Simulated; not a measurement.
# HoH2, RPBE: a self-consistent calculation at fixed positions

Program: an electronic-structure code (development build), plane waves with its own PAW datasets. The cell matches entry 9009018 of the Crystallography Open Database, at 0.985 times its volume per atom.

## Input

Lengths are in Å, energies in eV and positions fractional. Keys for the starting density, mixing and convergence are left out.

```yaml
crystal:
  lattice:
    - [0.0, 2.56949463, 2.56949463]
    - [2.56949463, 0.0, 2.56949463]
    - [2.56949463, 2.56949463, 0.0]
  atoms:
    - { symbol: Ho, position: [0.0, 0.0, 0.0] }
    - { symbol: H, position: [0.25, 0.25, 0.25] }
    - { symbol: H, position: [0.75, 0.75, 0.75] }
kpoints:
  mp_grid: { grid: [6, 6, 6], shift: [0.0, 0.0, 0.0] }
magnetization:
  spin_polarized: false
scf:
  occupations: { method: fermi_dirac, width: 0.0352 }
  lower_state_search: "off"
hamiltonian:
  pseudopotentials: { kind: paw }
  xc: rpbe
basis:
  ecutwfc: 420
```

## Result

- Free energy: -11361.7011 eV per cell, -3787.2337 eV per atom (its zero depends on the PAW datasets)
- Energy extrapolated to zero smearing: -11361.6359 eV per cell
- Valence electrons: 23
- k-points at the start of the run: 16
- Spin: not polarised

Electrons near each atom are the smooth valence density's integral over a sphere (radii in Å: Ho 1.40, H 0.66). The spheres may overlap, only waves up to 11 Å⁻¹ are summed, and the values aren't ionic charges.

| Atom | Electrons |
|---|---|
| Ho 1 | 19.00 |
| H 2 | 0.71 |
| H 3 | 0.71 |

Long-wave Fourier components of the smooth valence density, as its integral over the cell times exp(-iG·r), in electrons:

| h k l | d, Å | Re | Im |
|---|---|---|---|
| 0 0 1 | 2.967 | 13.5 | 0.00 |
| 0 1 0 | 2.967 | 13.5 | 0.00 |
| 1 0 0 | 2.967 | 13.5 | 0.00 |
| 1 1 1 | 2.967 | 13.5 | 0.00 |
| 0 1 1 | 2.570 | 10.7 | 0.00 |
| 1 0 1 | 2.570 | 10.7 | 0.00 |
| 1 1 0 | 2.570 | 10.7 | 0.00 |
| 0 1 -1 | 1.817 | 9.18 | 0.00 |
| 1 0 -1 | 1.817 | 9.18 | 0.00 |
| 1 1 2 | 1.817 | 9.18 | 0.00 |
| 1 2 1 | 1.817 | 9.18 | 0.00 |
| 1 -1 0 | 1.817 | 9.18 | 0.00 |
| 2 1 1 | 1.817 | 9.18 | 0.00 |
| 0 1 2 | 1.550 | 6.40 | 0.00 |

This state isn't known to be the ground state.
